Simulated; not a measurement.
# Br2Nd2, PBE: a self-consistent calculation at fixed positions

Program: an electronic-structure code (development build), plane waves with its own PAW datasets. The cell is a known structure type with other elements put in, at an estimated volume. It was generated, and needn't be a real material.

## Input

Lengths are in Å, energies in eV and positions fractional. Keys for the starting density, mixing and convergence are left out.

```yaml
crystal:
  lattice:
    - [3.08663734, 3.08663734, 6.17327469]
    - [6.17327469, 3.08663734, 3.08663734]
    - [3.08663734, 6.17327469, 3.08663734]
  atoms:
    - { symbol: Br, position: [0.25, 0.25, 0.25] }
    - { symbol: Br, position: [0.75, 0.75, 0.75] }
    - { symbol: Nd, position: [0.0, 0.0, 0.0], spin: 3.0 }
    - { symbol: Nd, position: [0.5, 0.5, 0.5], spin: 3.0 }
kpoints:
  mp_grid: { grid: [5, 5, 5], shift: [0.0, 0.0, 0.0] }
magnetization:
  spin_polarized: true
scf:
  occupations: { method: tetrahedron }
hamiltonian:
  pseudopotentials: { kind: paw }
  xc: pbe
basis:
  ecutwfc: 420
```

## Result

- Free energy: -20233.3866 eV per cell, -5058.3466 eV per atom (its zero depends on the PAW datasets)
- Valence electrons: 42
- k-points at the start of the run: 63 (the crystal's symmetry wasn't imposed)
- Spin: collinear
- Total spin moment of the cell: about 8.2 μB

Electrons near each atom are the smooth valence density's integral over a sphere (radii in Å: Br 1.40, Nd 1.40). The spheres may overlap, only waves up to 11 Å⁻¹ are summed, and the values aren't ionic charges. The spin moments are the program's own, from other spheres that don't overlap.

| Atom | Electrons | Spin moment, μB |
|---|---|---|
| Br 1 | 6.17 | 0.01 |
| Br 2 | 6.17 | 0.01 |
| Nd 3 | 11.64 | 3.67 |
| Nd 4 | 11.64 | 3.67 |

Long-wave Fourier components of the smooth valence density, as its integral over the cell times exp(-iG·r), in electrons:

| h k l | d, Å | Re | Im |
|---|---|---|---|
| 0 1 1 | 3.564 | 8.65 | 0.00 |
| 1 0 1 | 3.564 | 8.64 | 0.00 |
| 1 1 0 | 3.564 | 8.64 | 0.00 |
| 2 2 2 | 3.564 | 8.65 | 0.00 |
| 1 1 2 | 3.087 | 19.7 | 0.00 |
| 1 2 1 | 3.087 | 19.7 | 0.00 |
| 2 1 1 | 3.087 | 19.7 | 0.00 |
| 0 1 -1 | 2.183 | 10.5 | 0.00 |
| 1 -1 0 | 2.183 | 10.4 | 0.00 |
| 1 0 -1 | 2.183 | 10.4 | 0.00 |
| 2 3 3 | 2.183 | 10.5 | 0.00 |
| 3 3 2 | 2.183 | 10.5 | 0.00 |
| 3 2 3 | 2.183 | 10.5 | 0.00 |
| 0 0 2 | 1.861 | 4.55 | 0.00 |

This state isn't known to be the ground state. An open f shell has many self-consistent states, and a run often ends in a higher one.
